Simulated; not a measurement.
# Se2Cu3Cl2O6, PBE: a self-consistent calculation at fixed positions

Program: an electronic-structure code (development build), plane waves with its own PAW datasets. The cell is strained, with displaced atoms. It was generated, and needn't be a real material.

## Input

Lengths are in Å, energies in eV and positions fractional. Keys for the starting density, mixing and convergence are left out.

```yaml
crystal:
  lattice:
    - [4.308909, 3.002778, -0.000781]
    - [4.303128, -2.994471, 0.002712]
    - [2.526747, 0.006437, -6.859272]
  atoms:
    - { symbol: Se, position: [0.845548, 0.847211, 0.733364] }
    - { symbol: Se, position: [0.172073, 0.153377, 0.258125] }
    - { symbol: Cu, position: [0.998986, 0.993572, 0.997654] }
    - { symbol: Cu, position: [0.432126, 0.430244, 0.819397] }
    - { symbol: Cu, position: [0.578357, 0.574101, 0.176046] }
    - { symbol: Cl, position: [0.301072, 0.283518, 0.630943] }
    - { symbol: Cl, position: [0.712303, 0.709603, 0.368873] }
    - { symbol: O, position: [0.744358, 0.101387, 0.840703] }
    - { symbol: O, position: [0.881889, 0.275859, 0.151508] }
    - { symbol: O, position: [0.272416, 0.883342, 0.147393] }
    - { symbol: O, position: [0.098066, 0.735192, 0.850175] }
    - { symbol: O, position: [0.339999, 0.356291, 0.130194] }
    - { symbol: O, position: [0.646444, 0.644732, 0.875974] }
kpoints:
  mp_grid: { grid: [4, 4, 3], shift: [0.5, 0.5, 0.5] }
magnetization:
  spin_polarized: false
scf:
  occupations: { method: fermi_dirac }
  lower_state_search: "off"
hamiltonian:
  pseudopotentials: { kind: paw }
  xc: pbe
basis:
  ecutwfc: 420
```

## Result

- Free energy: -36367.9622 eV per cell, -2797.5356 eV per atom (its zero depends on the PAW datasets)
- Energy extrapolated to zero smearing: -36367.8908 eV per cell
- Valence electrons: 139
- k-points at the start of the run: 24
- Spin: not polarised

Electrons near each atom are the smooth valence density's integral over a sphere (radii in Å: Se 1.40, Cu 1.40, Cl 1.28, O 0.95). The spheres may overlap, only waves up to 11 Å⁻¹ are summed, and the values aren't ionic charges.

| Atom | Electrons |
|---|---|
| Se 1 | 17.60 |
| Se 2 | 17.38 |
| Cu 3 | 19.58 |
| Cu 4 | 19.11 |
| Cu 5 | 19.43 |
| Cl 6 | 6.30 |
| Cl 7 | 6.29 |
| O 8 | 5.98 |
| O 9 | 5.82 |
| O 10 | 5.88 |
| O 11 | 5.95 |
| O 12 | 5.98 |
| O 13 | 5.83 |

Long-wave Fourier components of the smooth valence density, as its integral over the cell times exp(-iG·r), in electrons:

| h k l | d, Å | Re | Im |
|---|---|---|---|
| 0 0 1 | 6.860 | 43.7 | 0.47 |
| 1 0 0 | 4.819 | -1.37 | 0.79 |
| 0 1 0 | 4.813 | -0.56 | 1.47 |
| 1 0 1 | 4.394 | -6.27 | 1.07 |
| 0 1 1 | 4.385 | -6.26 | 1.99 |
| 1 1 1 | 4.168 | -20.6 | 1.95 |
| 1 1 0 | 4.041 | 25.3 | 0.55 |
| 1 0 -1 | 3.608 | 14.3 | -0.89 |
| 0 1 -1 | 3.608 | 12.1 | 0.30 |
| 0 0 2 | 3.430 | -33.5 | -1.45 |
| 1 1 2 | 3.221 | -7.54 | 0.77 |
| 1 0 2 | 3.116 | 13.9 | 0.67 |
| 0 1 2 | 3.110 | 12.5 | 1.83 |
| 1 1 -1 | 3.051 | 79.6 | -3.66 |

This state isn't known to be the ground state.
